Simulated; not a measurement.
# HfSnPd, PBE: a self-consistent calculation at fixed positions

Program: an electronic-structure code (development build), plane waves with its own PAW datasets. The cell is a known structure type with other elements put in, at an estimated volume. It was generated, and needn't be a real material.

## Input

Lengths are in Å, energies in eV and positions fractional. Keys for the starting density, mixing and convergence are left out.

```yaml
crystal:
  lattice:
    - [0.0, 3.195023, 3.195023]
    - [3.195023, 0.0, 3.195023]
    - [3.195023, 3.195023, 0.0]
  atoms:
    - { symbol: Hf, position: [0.0, 0.0, 0.0] }
    - { symbol: Sn, position: [0.25, 0.25, 0.25] }
    - { symbol: Pd, position: [0.5, 0.5, 0.5] }
kpoints:
  mp_grid: { grid: [5, 5, 5], shift: [0.0, 0.0, 0.0] }
magnetization:
  spin_polarized: false
scf:
  occupations: { method: fermi_dirac }
  lower_state_search: "off"
hamiltonian:
  pseudopotentials: { kind: paw }
  xc: pbe
basis:
  ecutwfc: 420
```

## Result

- Free energy: -28718.7648 eV per cell, -9572.9216 eV per atom (its zero depends on the PAW datasets)
- Energy extrapolated to zero smearing: -28718.7505 eV per cell
- Valence electrons: 58
- k-points at the start of the run: 10
- Spin: not polarised

Electrons near each atom are the smooth valence density's integral over a sphere (radii in Å: Hf 1.40, Sn 1.40, Pd 1.40). The spheres may overlap, only waves up to 11 Å⁻¹ are summed, and the values aren't ionic charges.

| Atom | Electrons |
|---|---|
| Hf 1 | 23.89 |
| Sn 2 | 12.71 |
| Pd 3 | 17.32 |

Long-wave Fourier components of the smooth valence density, as its integral over the cell times exp(-iG·r), in electrons:

| h k l | d, Å | Re | Im |
|---|---|---|---|
| 0 0 1 | 3.689 | 6.06 | -9.56 |
| 0 1 0 | 3.689 | 6.06 | -9.56 |
| 1 0 0 | 3.689 | 6.06 | -9.56 |
| 1 1 1 | 3.689 | 6.06 | 9.56 |
| 0 1 1 | 3.195 | 21.6 | 0.00 |
| 1 0 1 | 3.195 | 21.6 | 0.00 |
| 1 1 0 | 3.195 | 21.6 | 0.00 |
| 0 1 -1 | 2.259 | 28.6 | 0.00 |
| 1 0 -1 | 2.259 | 28.6 | 0.00 |
| 1 1 2 | 2.259 | 28.6 | 0.00 |
| 1 2 1 | 2.259 | 28.6 | 0.00 |
| 1 -1 0 | 2.259 | 28.6 | 0.00 |
| 2 1 1 | 2.259 | 28.6 | 0.00 |
| 0 1 2 | 1.927 | 4.70 | 4.85 |

This state isn't known to be the ground state.
